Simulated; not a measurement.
# Fe2Ni4S8, a composed functional: a self-consistent calculation at fixed positions

Program: an electronic-structure code (development build), plane waves with its own PAW datasets. The cell matches entry 9000978 of the Crystallography Open Database, at 1.007 times its volume per atom.

## Input

Lengths are in Å, energies in eV and positions fractional. Keys for the starting density, mixing and convergence are left out.

```yaml
crystal:
  lattice:
    - [0.0, 4.74354848, 4.74354848]
    - [4.74354848, 0.0, 4.74354848]
    - [4.74354848, 4.74354848, 0.0]
  atoms:
    - { symbol: Fe, position: [0.125, 0.125, 0.125] }
    - { symbol: Fe, position: [0.875, 0.875, 0.875] }
    - { symbol: Ni, position: [0.5, 0.5, 0.5] }
    - { symbol: Ni, position: [0.0, 0.5, 0.5] }
    - { symbol: Ni, position: [0.5, 0.5, 0.0] }
    - { symbol: Ni, position: [0.5, 0.0, 0.5] }
    - { symbol: S, position: [0.259, 0.259, 0.259] }
    - { symbol: S, position: [0.277, 0.741, 0.741] }
    - { symbol: S, position: [0.259, 0.259, 0.723] }
    - { symbol: S, position: [0.741, 0.277, 0.741] }
    - { symbol: S, position: [0.723, 0.259, 0.259] }
    - { symbol: S, position: [0.741, 0.741, 0.741] }
    - { symbol: S, position: [0.259, 0.723, 0.259] }
    - { symbol: S, position: [0.741, 0.741, 0.277] }
kpoints:
  mp_grid: { grid: [4, 4, 4], shift: [0.0, 0.0, 0.0] }
magnetization:
  spin_polarized: false
scf:
  occupations: { method: fermi_dirac, width: 0.0973 }
  lower_state_search: "off"
hamiltonian:
  pseudopotentials: { kind: paw }
  xc:
    exchange: { pbe: { weight: 1.0, kappa: 0.832, mu: 0.1392 } }
    correlation: lda
basis:
  ecutwfc: 420
```

## Result

- Free energy: -39530.0156 eV per cell, -2823.5725 eV per atom (its zero depends on the PAW datasets)
- Energy extrapolated to zero smearing: -39529.8705 eV per cell
- Valence electrons: 152
- k-points at the start of the run: 8
- Spin: not polarised

Electrons near each atom are the smooth valence density's integral over a sphere (radii in Å: Fe 1.40, Ni 1.38, S 1.32). The spheres may overlap, only waves up to 11 Å⁻¹ are summed, and the values aren't ionic charges.

| Atom | Electrons |
|---|---|
| Fe 1 | 16.00 |
| Fe 2 | 16.00 |
| Ni 3 | 18.12 |
| Ni 4 | 18.12 |
| Ni 5 | 18.12 |
| Ni 6 | 18.12 |
| S 7 | 5.50 |
| S 8 | 5.50 |
| S 9 | 5.50 |
| S 10 | 5.50 |
| S 11 | 5.50 |
| S 12 | 5.50 |
| S 13 | 5.50 |
| S 14 | 5.50 |

Long-wave Fourier components of the smooth valence density, as its integral over the cell times exp(-iG·r), in electrons:

| h k l | d, Å | Re | Im |
|---|---|---|---|
| 1 1 1 | 5.477 | 15.6 | 0.00 |
| 0 0 1 | 5.477 | -15.6 | 0.00 |
| 0 1 0 | 5.477 | -15.6 | 0.00 |
| 1 0 0 | 5.477 | -15.6 | 0.00 |
| 1 2 1 | 3.354 | -24.5 | 0.00 |
| 2 1 1 | 3.354 | -24.5 | 0.00 |
| 0 1 -1 | 3.354 | 24.5 | 0.00 |
| 1 0 -1 | 3.354 | 24.5 | 0.00 |
| 1 1 2 | 3.354 | -24.5 | 0.00 |
| 1 -1 0 | 3.354 | 24.5 | 0.00 |
| 0 1 2 | 2.861 | -41.8 | 0.00 |
| 0 2 1 | 2.861 | -41.8 | 0.00 |
| 1 0 2 | 2.861 | -41.8 | 0.00 |
| 1 2 0 | 2.861 | -41.8 | 0.00 |

This state isn't known to be the ground state.
